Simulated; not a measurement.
# Nd4Ge4Re4, r2SCAN: a self-consistent calculation at fixed positions

Program: an electronic-structure code (development build), plane waves with its own PAW datasets. The cell is a known structure type with other elements put in, at an estimated volume. It was generated, and needn't be a real material.

## Input

Lengths are in Å, energies in eV and positions fractional. Keys for the starting density, mixing and convergence are left out.

```yaml
crystal:
  lattice:
    - [4.16389512, 0.0, 0.0]
    - [2.08194806, -5.36626871, 0.0]
    - [0.0, 0.0, -11.85225838]
  atoms:
    - { symbol: Nd, position: [0.3099, 0.3802, 0.375] }
    - { symbol: Nd, position: [0.3099, 0.3802, 0.875] }
    - { symbol: Nd, position: [0.6901, 0.6198, 0.125] }
    - { symbol: Nd, position: [0.6901, 0.6198, 0.625] }
    - { symbol: Ge, position: [0.6058, 0.7884, 0.375] }
    - { symbol: Ge, position: [0.6058, 0.7884, 0.875] }
    - { symbol: Ge, position: [0.3942, 0.2116, 0.125] }
    - { symbol: Ge, position: [0.3942, 0.2116, 0.625] }
    - { symbol: Re, position: [0.0, 0.0, 0.0] }
    - { symbol: Re, position: [0.0, 0.0, 0.5] }
    - { symbol: Re, position: [0.0, 0.0, 0.25] }
    - { symbol: Re, position: [0.0, 0.0, 0.75] }
kpoints:
  mp_grid: { grid: [5, 4, 2], shift: [0.5, 0.0, 0.5] }
magnetization:
  spin_polarized: true
scf:
  occupations: { method: fermi_dirac, width: 0.1455 }
hamiltonian:
  pseudopotentials: { kind: paw }
  xc: r2scan
basis:
  ecutwfc: 500
```

## Result

- Free energy: -90118.3281 eV per cell, -7509.8607 eV per atom (its zero depends on the PAW datasets)
- Energy extrapolated to zero smearing: -90117.9336 eV per cell
- Valence electrons: 172
- k-points at the start of the run: 20 (the crystal's symmetry wasn't imposed)
- Spin: collinear
- Total spin moment of the cell: about 11.4 μB

Electrons near each atom are the smooth valence density's integral over a sphere (radii in Å: Nd 1.40, Ge 1.40, Re 1.40). The spheres may overlap, only waves up to 11 Å⁻¹ are summed, and the values aren't ionic charges. The spin moments are the program's own, from other spheres that don't overlap.

| Atom | Electrons | Spin moment, μB |
|---|---|---|
| Nd 1 | 11.54 | 3.13 |
| Nd 2 | 11.54 | 3.13 |
| Nd 3 | 11.54 | 3.13 |
| Nd 4 | 11.54 | 3.13 |
| Ge 5 | 13.11 | -0.01 |
| Ge 6 | 13.11 | -0.01 |
| Ge 7 | 13.11 | -0.01 |
| Ge 8 | 13.11 | -0.01 |
| Re 9 | 13.36 | -0.39 |
| Re 10 | 13.36 | -0.39 |
| Re 11 | 13.36 | -0.47 |
| Re 12 | 13.36 | -0.47 |

Long-wave Fourier components of the smooth valence density, as its integral over the cell times exp(-iG·r), in electrons:

| h k l | d, Å | Re | Im |
|---|---|---|---|
| 0 1 0 | 5.366 | 29.7 | 0.00 |
| 0 1 2 | 3.978 | -19.2 | 0.00 |
| 0 1 -2 | 3.978 | 19.2 | 0.00 |
| 1 1 0 | 3.882 | -5.93 | 0.00 |
| 1 0 0 | 3.882 | -5.93 | 0.00 |
| 1 1 2 | 3.247 | -1.48 | 0.00 |
| 1 1 -2 | 3.247 | 1.47 | 0.00 |
| 1 0 2 | 3.247 | 1.47 | 0.00 |
| 1 0 -2 | 3.247 | -1.49 | 0.00 |
| 0 0 4 | 2.963 | -31.9 | 0.00 |
| 1 2 0 | 2.713 | 64.6 | 0.00 |
| 1 -1 0 | 2.713 | 64.6 | 0.00 |
| 0 2 0 | 2.683 | -2.30 | 0.00 |
| 0 1 4 | 2.594 | 34.7 | 0.00 |

This state isn't known to be the ground state. An open f shell has many self-consistent states, and a run often ends in a higher one.
